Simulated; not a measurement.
# Al2B2O6, PBE: a self-consistent calculation at fixed positions

Program: an electronic-structure code (development build), plane waves with its own PAW datasets. The cell matches entry 9011184 of the Crystallography Open Database, at 1.022 times its volume per atom.

## Input

Lengths are in Å, energies in eV and positions fractional. Keys for the starting density, mixing and convergence are left out.

```yaml
crystal:
  lattice:
    - [4.496194, 0.0, 0.0]
    - [-2.248097, 3.893824, 0.0]
    - [-2.248097, 1.297941, 4.61492]
  atoms:
    - { symbol: Al, position: [0.0, 0.0, 0.0] }
    - { symbol: Al, position: [0.5, 0.5, 0.5] }
    - { symbol: B, position: [0.25, 0.75, 0.75] }
    - { symbol: B, position: [0.75, 0.25, 0.25] }
    - { symbol: O, position: [0.94098, 0.75, 0.75] }
    - { symbol: O, position: [0.25, 0.44098, 0.75] }
    - { symbol: O, position: [0.55902, 0.05902, 0.75] }
    - { symbol: O, position: [0.05902, 0.25, 0.25] }
    - { symbol: O, position: [0.75, 0.55902, 0.25] }
    - { symbol: O, position: [0.44098, 0.94098, 0.25] }
kpoints:
  mp_grid: { grid: [5, 5, 4], shift: [0.0, 0.0, 0.5] }
magnetization:
  spin_polarized: false
scf:
  occupations: { method: gaussian, width: 0.0346 }
  lower_state_search: "off"
hamiltonian:
  pseudopotentials: { kind: paw }
  xc: pbe
basis:
  ecutwfc: 420
```

## Result

- Free energy: -4803.4412 eV per cell, -480.3441 eV per atom (its zero depends on the PAW datasets)
- Energy extrapolated to zero smearing: -4803.4412 eV per cell
- Valence electrons: 48
- k-points at the start of the run: 30
- Spin: not polarised

Electrons near each atom are the smooth valence density's integral over a sphere (radii in Å: Al 1.40, B 1.15, O 0.95). The spheres may overlap, only waves up to 11 Å⁻¹ are summed, and the values aren't ionic charges.

| Atom | Electrons |
|---|---|
| Al 1 | 3.42 |
| Al 2 | 3.42 |
| B 3 | 5.17 |
| B 4 | 5.17 |
| O 5 | 5.97 |
| O 6 | 5.97 |
| O 7 | 5.97 |
| O 8 | 5.97 |
| O 9 | 5.97 |
| O 10 | 5.97 |

Long-wave Fourier components of the smooth valence density, as its integral over the cell times exp(-iG·r), in electrons:

| h k l | d, Å | Re | Im |
|---|---|---|---|
| 1 0 -1 | 3.394 | -4.09 | 0.00 |
| 1 -1 0 | 3.394 | -4.09 | 0.00 |
| 0 1 1 | 3.394 | -4.09 | 0.00 |
| 0 1 -1 | 2.587 | 4.36 | 0.00 |
| 1 0 1 | 2.587 | 4.36 | 0.00 |
| 1 -1 -2 | 2.587 | 4.36 | 0.00 |
| 0 0 2 | 2.308 | -23.4 | 0.00 |
| 2 -1 -1 | 2.248 | -9.13 | 0.00 |
| 1 1 0 | 2.248 | -9.13 | 0.00 |
| 1 -2 -1 | 2.248 | -9.13 | 0.00 |
| 2 -1 -2 | 2.021 | -15.9 | 0.00 |
| 2 -1 0 | 2.021 | 15.9 | 0.00 |
| 1 1 1 | 2.021 | -15.9 | 0.00 |
| 1 1 -1 | 2.021 | 15.9 | 0.00 |

This state isn't known to be the ground state.
